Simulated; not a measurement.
# DyN3, r2SCAN: a self-consistent calculation at fixed positions

Program: an electronic-structure code (development build), plane waves with its own PAW datasets. The system is an isolated atom, molecule or cluster in a periodic box.

## Input

Lengths are in Å, energies in eV and positions fractional. Keys for the starting density, mixing and convergence are left out.

```yaml
crystal:
  lattice:
    - [10.231958, 0.0, 0.0]
    - [0.0, 11.104257, 0.0]
    - [0.0, 0.0, 9.019181]
  atoms:
    - { symbol: Dy, position: [0.472725962, 0.512974833, 0.5265126], spin: 5 }
    - { symbol: "N", position: [0.345430613, 0.68170481, 0.608120557] }
    - { symbol: "N", position: [0.403123494, 0.31829519, 0.595029276] }
    - { symbol: "N", position: [0.654569387, 0.549555674, 0.391879443] }
kpoints:
  mp_grid: { grid: [1, 1, 1], shift: [0.0, 0.0, 0.0] }
magnetization:
  spin_polarized: true
scf:
  occupations: { method: fermi_dirac }
hamiltonian:
  pseudopotentials: { kind: paw }
  xc: r2scan
basis:
  ecutwfc: 500
```

## Result

- Free energy: -11761.3012 eV per cell, -2940.3253 eV per atom (its zero depends on the PAW datasets)
- Energy extrapolated to zero smearing: -11761.2600 eV per cell
- Valence electrons: 35
- k-points at the start of the run: 1
- Spin: collinear
- Total spin moment of the cell: about -1.2 μB

Electrons near each atom are the smooth valence density's integral over a sphere (radii in Å: Dy 1.40, N 1.02). The spheres may overlap, only waves up to 11 Å⁻¹ are summed, and the values aren't ionic charges. The spin moments are the program's own, from other spheres that don't overlap.

| Atom | Electrons | Spin moment, μB |
|---|---|---|
| Dy 1 | 17.82 | 4.78 |
| N 2 | 4.29 | -1.70 |
| N 3 | 4.31 | -1.66 |
| N 4 | 4.35 | -1.50 |

Long-wave Fourier components of the smooth valence density, as its integral over the cell times exp(-iG·r), in electrons:

| h k l | d, Å | Re | Im |
|---|---|---|---|
| 0 1 0 | 11.104 | -27.3 | 3.08 |
| 1 0 0 | 10.232 | -27.8 | -6.02 |
| 0 0 1 | 9.019 | -29.8 | 5.83 |
| 1 1 0 | 7.525 | 22.8 | 0.80 |
| 1 -1 0 | 7.525 | 22.5 | 2.97 |
| 0 1 1 | 7.001 | 24.4 | -4.65 |
| 0 1 -1 | 7.001 | 23.5 | -0.04 |
| 1 0 1 | 6.766 | 31.7 | 0.13 |
| 1 0 -1 | 6.766 | 17.1 | 10.3 |
| 1 1 1 | 5.778 | -25.7 | 3.23 |
| 1 1 -1 | 5.778 | -15.1 | -5.52 |
| 1 -1 1 | 5.778 | -24.1 | -1.93 |
| 1 -1 -1 | 5.778 | -16.5 | -4.06 |
| 0 2 0 | 5.552 | 13.9 | -5.42 |

This state isn't known to be the ground state.
